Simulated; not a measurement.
# PtCoF6, revPBE +U: a self-consistent calculation at fixed positions

Program: an electronic-structure code (development build), plane waves with its own PAW datasets. The cell is strained, with displaced atoms. It was generated, and needn't be a real material.

## Input

Lengths are in Å, energies in eV and positions fractional. Keys for the starting density, mixing and convergence are left out.

```yaml
crystal:
  lattice:
    - [4.986915, 0.157666, -0.005426]
    - [-2.356914, 4.318923, 0.028831]
    - [-0.096024, -2.904068, 4.824832]
  atoms:
    - { symbol: Pt, position: [0.995594, 0.965252, 0.966923] }
    - { symbol: Co, position: [0.455651, 0.021485, 0.487494] }
    - { symbol: F, position: [0.247748, 0.870252, 0.765952] }
    - { symbol: F, position: [0.84439, 0.03424, 0.690996] }
    - { symbol: F, position: [0.652271, 0.516876, 0.718842] }
    - { symbol: F, position: [0.821995, 0.261995, 0.302144] }
    - { symbol: F, position: [0.106552, 0.88458, 0.266682] }
    - { symbol: F, position: [0.343918, 0.467728, 0.236447] }
kpoints:
  mp_grid: { grid: [4, 5, 4], shift: [0.5, 0.0, 0.5] }
magnetization:
  spin_polarized: true
scf:
  occupations: { method: fermi_dirac }
hamiltonian:
  pseudopotentials: { kind: paw }
  xc: revpbe
  hubbard:
    projectors: all-electron-ortho-atomic
    sites: [{ species: Co, l: d, u_eff: 5.54 }]
    double_counting: amf
basis:
  ecutwfc: 420
```

## Result

- Free energy: -22518.4699 eV per cell, -2814.8087 eV per atom (its zero depends on the PAW datasets)
- Energy extrapolated to zero smearing: -22518.4698 eV per cell
- Valence electrons: 77
- k-points at the start of the run: 40
- Spin: collinear
- Total spin moment of the cell: about 1.0 μB

Electrons near each atom are the smooth valence density's integral over a sphere (radii in Å: Pt 1.40, Co 1.39, F 0.96). The spheres may overlap, only waves up to 11 Å⁻¹ are summed, and the values aren't ionic charges. The spin moments are the program's own, from other spheres that don't overlap.

| Atom | Electrons | Spin moment, μB |
|---|---|---|
| Pt 1 | 17.55 | 0.02 |
| Co 2 | 16.63 | 0.81 |
| F 3 | 6.81 | 0.01 |
| F 4 | 6.73 | 0.00 |
| F 5 | 6.82 | 0.01 |
| F 6 | 6.61 | 0.01 |
| F 7 | 6.79 | 0.00 |
| F 8 | 6.68 | 0.01 |

Eigenvalues of the Hubbard occupation matrices (spin up; spin down):

- Co 2 3d: 0.07 0.98 0.98 0.99 1.00; 0.06 0.08 0.98 1.00 1.00

Long-wave Fourier components of the smooth valence density, as the integral over the cell of the density times exp(-iG·r), in electrons:

| h k l | d, Å | Re | Im |
|---|---|---|---|
| 0 0 1 | 4.842 | -5.75 | 1.45 |
| 1 0 0 | 4.262 | 3.97 | -2.85 |
| 0 1 -1 | 4.189 | 5.12 | -0.36 |
| 1 -1 0 | 4.061 | 1.74 | -10.6 |
| 1 0 -1 | 3.790 | 30.4 | -0.68 |
| 0 1 0 | 3.777 | 27.7 | 1.28 |
| 1 -1 1 | 3.636 | 27.7 | 6.90 |
| 1 0 1 | 2.819 | 12.9 | -1.46 |
| 0 1 -2 | 2.782 | 19.2 | -7.72 |
| 1 -1 -1 | 2.763 | 17.0 | -2.49 |
| 1 1 -1 | 2.596 | 10.5 | 3.07 |
| 2 -1 0 | 2.490 | 7.29 | 5.65 |
| 1 -2 1 | 2.457 | -1.08 | 4.57 |
| 0 1 1 | 2.436 | -9.63 | 10.3 |

This state isn't known to be the ground state.
